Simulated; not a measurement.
# Te2Dy6Fe, PBE: a self-consistent calculation at fixed positions

Program: an electronic-structure code (development build), plane waves with its own PAW datasets. The cell is strained, with displaced atoms. It was generated, and needn't be a real material.

## Input

Lengths are in Å, energies in eV and positions fractional. Keys for the starting density, mixing and convergence are left out.

```yaml
crystal:
  lattice:
    - [8.206858, 0.017877, -0.056946]
    - [-4.087947, 7.335256, 0.073155]
    - [-0.027731, 0.025125, 4.022658]
  atoms:
    - { symbol: Te, position: [0.318035, 0.668699, 0.987051], spin: 0.0 }
    - { symbol: Te, position: [0.681358, 0.343075, 0.008333], spin: 0.0 }
    - { symbol: Dy, position: [0.601193, 0.998028, 0.511443], spin: 5.0 }
    - { symbol: Dy, position: [0.406729, 0.392489, 0.512735], spin: 5.0 }
    - { symbol: Dy, position: [0.00937, 0.619, 0.503551], spin: 5.0 }
    - { symbol: Fe, position: [0.993958, 0.996022, 0.482043], spin: 4.0 }
    - { symbol: Dy, position: [0.230944, 0.997623, 0.999363], spin: 5.0 }
    - { symbol: Dy, position: [0.781231, 0.777076, 0.030714], spin: 5.0 }
    - { symbol: Dy, position: [0.022732, 0.241691, 0.01844], spin: 5.0 }
kpoints:
  mp_grid: { grid: [3, 3, 5], shift: [0.0, 0.5, 0.5] }
magnetization:
  spin_polarized: true
scf:
  occupations: { method: fermi_dirac }
hamiltonian:
  pseudopotentials: { kind: paw }
  xc: pbe
basis:
  ecutwfc: 420
```

## Result

- Free energy: -82078.1309 eV per cell, -9119.7923 eV per atom (its zero depends on the PAW datasets)
- Energy extrapolated to zero smearing: -82077.6458 eV per cell
- Valence electrons: 168
- k-points at the start of the run: 23
- Spin: collinear
- Total spin moment of the cell: about 28.3 μB

Electrons near each atom are the smooth valence density's integral over a sphere (radii in Å: Te 1.40, Dy 1.40, Fe 1.40). The spheres may overlap, only waves up to 11 Å⁻¹ are summed, and the values aren't ionic charges. The spin moments are the program's own, from other spheres that don't overlap.

| Atom | Electrons | Spin moment, μB |
|---|---|---|
| Te 1 | 14.24 | -0.01 |
| Te 2 | 14.22 | -0.01 |
| Dy 3 | 17.79 | 4.63 |
| Dy 4 | 17.80 | 4.65 |
| Dy 5 | 17.85 | 4.67 |
| Fe 6 | 15.71 | -1.27 |
| Dy 7 | 17.93 | 4.77 |
| Dy 8 | 17.95 | 4.74 |
| Dy 9 | 17.90 | 4.74 |

Long-wave Fourier components of the smooth valence density, as the integral over the cell of the density times exp(-iG·r), in electrons:

| h k l | d, Å | Re | Im |
|---|---|---|---|
| 0 1 0 | 7.344 | 13.0 | 2.19 |
| 1 0 0 | 7.177 | 15.2 | -2.59 |
| 1 -1 0 | 7.150 | 12.2 | -3.36 |
| 1 1 0 | 4.213 | 5.07 | 9.71 |
| 1 -2 0 | 4.196 | 4.81 | 10.2 |
| 2 -1 0 | 4.103 | 8.79 | -3.33 |
| 0 0 1 | 4.022 | 9.70 | -3.10 |
| 0 2 0 | 3.672 | 7.68 | 5.17 |
| 2 0 0 | 3.589 | 8.77 | -3.17 |
| 2 -2 0 | 3.575 | 12.1 | -0.87 |
| 0 1 1 | 3.546 | 0.97 | -3.19 |
| 1 -1 -1 | 3.533 | 1.48 | 5.01 |
| 1 0 -1 | 3.518 | 1.83 | 2.48 |
| 0 1 -1 | 3.509 | 0.35 | 1.12 |

This state isn't known to be the ground state. An open f shell has many self-consistent states, and a run often ends in a higher one.
